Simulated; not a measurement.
# Bi2Au4, r2SCAN: a self-consistent calculation at fixed positions

Program: an electronic-structure code (development build), plane waves with its own PAW datasets. The cell is strained, with displaced atoms. It was generated, and needn't be a real material.

## Input

Lengths are in Å, energies in eV and positions fractional. Keys for the starting density, mixing and convergence are left out.

```yaml
crystal:
  lattice:
    - [0.000283, 3.841136, 3.840757]
    - [3.839952, 0.001603, 3.839437]
    - [3.840974, 3.840838, 0.000581]
  atoms:
    - { symbol: Bi, position: [0.04929, 0.942409, 0.02968] }
    - { symbol: Bi, position: [0.238103, 0.275355, 0.26768] }
    - { symbol: Au, position: [0.63467, 0.613244, 0.596799] }
    - { symbol: Au, position: [0.142083, 0.64206, 0.62995] }
    - { symbol: Au, position: [0.578971, 0.676102, 0.163278] }
    - { symbol: Au, position: [0.611831, 0.142046, 0.608524] }
kpoints:
  mp_grid: { grid: [4, 4, 4], shift: [0.0, 0.0, 0.0] }
magnetization:
  spin_polarized: false
scf:
  occupations: { method: fermi_dirac, width: 0.0259 }
  lower_state_search: "off"
hamiltonian:
  pseudopotentials: { kind: paw }
  xc: r2scan
basis:
  ecutwfc: 500
```

## Result

- Free energy: -77473.1233 eV per cell, -12912.1872 eV per atom (its zero depends on the PAW datasets)
- Energy extrapolated to zero smearing: -77473.1211 eV per cell
- Valence electrons: 106
- k-points at the start of the run: 36
- Spin: not polarised

Electrons near each atom are the smooth valence density's integral over a sphere (radii in Å: Bi 1.40, Au 1.40). The spheres may overlap, only waves up to 11 Å⁻¹ are summed, and the values aren't ionic charges.

| Atom | Electrons |
|---|---|
| Bi 1 | 12.89 |
| Bi 2 | 12.87 |
| Au 3 | 18.28 |
| Au 4 | 18.22 |
| Au 5 | 18.32 |
| Au 6 | 18.10 |

Long-wave Fourier components of the smooth valence density, as its integral over the cell times exp(-iG·r), in electrons:

| h k l | d, Å | Re | Im |
|---|---|---|---|
| 1 1 1 | 4.435 | -14.6 | -4.97 |
| 1 0 0 | 4.435 | -14.1 | 2.39 |
| 0 0 1 | 4.434 | -17.1 | 3.46 |
| 0 1 0 | 4.433 | -9.73 | 16.4 |
| 0 1 1 | 3.840 | 9.26 | 2.75 |
| 1 0 1 | 3.840 | 4.29 | -4.12 |
| 1 1 0 | 3.840 | 3.08 | 1.03 |
| 2 1 1 | 2.716 | 13.9 | 0.39 |
| 1 1 2 | 2.716 | 14.8 | -3.91 |
| 1 0 -1 | 2.716 | 15.1 | -6.91 |
| 1 2 1 | 2.715 | 11.3 | -13.0 |
| 1 -1 0 | 2.715 | 10.4 | -0.04 |
| 0 1 -1 | 2.715 | 13.1 | 4.47 |
| 2 1 2 | 2.316 | 11.6 | -24.1 |

This state isn't known to be the ground state.
